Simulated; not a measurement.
# InTlS2, a composed functional: a self-consistent calculation at fixed positions

Program: an electronic-structure code (development build), plane waves with its own PAW datasets. The cell is a known structure type with other elements put in, at an estimated volume. It was generated, and needn't be a real material.

## Input

Lengths are in Å, energies in eV and positions fractional. Keys for the starting density, mixing and convergence are left out.

```yaml
crystal:
  lattice:
    - [1.982687, 3.434109, 0.0]
    - [-1.982687, 3.434109, 0.0]
    - [0.0, -2.289406, 6.913075]
  atoms:
    - { symbol: In, position: [0.0, 0.0, 0.0] }
    - { symbol: Tl, position: [0.5, 0.5, 0.5] }
    - { symbol: S, position: [0.26, 0.26, 0.78] }
    - { symbol: S, position: [0.74, 0.74, 0.22] }
kpoints:
  mp_grid: { grid: [5, 5, 3], shift: [0.0, 0.0, 0.5] }
magnetization:
  spin_polarized: false
scf:
  occupations: { method: methfessel_paxton, width: 0.2175 }
  lower_state_search: "off"
hamiltonian:
  pseudopotentials: { kind: paw }
  xc: { exchange: { slater: 0.63, b88: 0.37 }, correlation: lyp }
basis:
  ecutwfc: 420
```

## Result

- Free energy: -18423.5770 eV per cell, -4605.8943 eV per atom (its zero depends on the PAW datasets)
- Energy extrapolated to zero smearing: -18423.5777 eV per cell
- Valence electrons: 38
- k-points at the start of the run: 24
- Spin: not polarised

Electrons near each atom are the smooth valence density's integral over a sphere (radii in Å: In 1.40, Tl 1.40, S 1.32). The spheres may overlap, only waves up to 11 Å⁻¹ are summed, and the values aren't ionic charges.

| Atom | Electrons |
|---|---|
| In 1 | 11.31 |
| Tl 2 | 11.23 |
| S 3 | 5.22 |
| S 4 | 5.22 |

Long-wave Fourier components of the smooth valence density, as the integral over the cell of the density times exp(-iG·r), in electrons:

| h k l | d, Å | Re | Im |
|---|---|---|---|
| 0 0 1 | 6.913 | 2.07 | 0.00 |
| 0 0 2 | 3.457 | 10.3 | 0.00 |
| 1 0 0 | 3.388 | 0.07 | 0.00 |
| 0 1 0 | 3.388 | 0.07 | 0.00 |
| 1 1 -1 | 3.388 | 0.07 | 0.00 |
| 1 0 -1 | 3.260 | 9.58 | 0.00 |
| 0 1 -1 | 3.260 | 9.58 | 0.00 |
| 1 1 0 | 3.260 | 9.58 | 0.00 |
| 1 0 1 | 2.863 | 18.4 | 0.00 |
| 0 1 1 | 2.863 | 18.4 | 0.00 |
| 1 1 -2 | 2.863 | 18.4 | 0.00 |
| 0 1 -2 | 2.645 | -0.57 | 0.00 |
| 1 0 -2 | 2.645 | -0.57 | 0.00 |
| 1 1 1 | 2.645 | -0.57 | 0.00 |

This state isn't known to be the ground state.
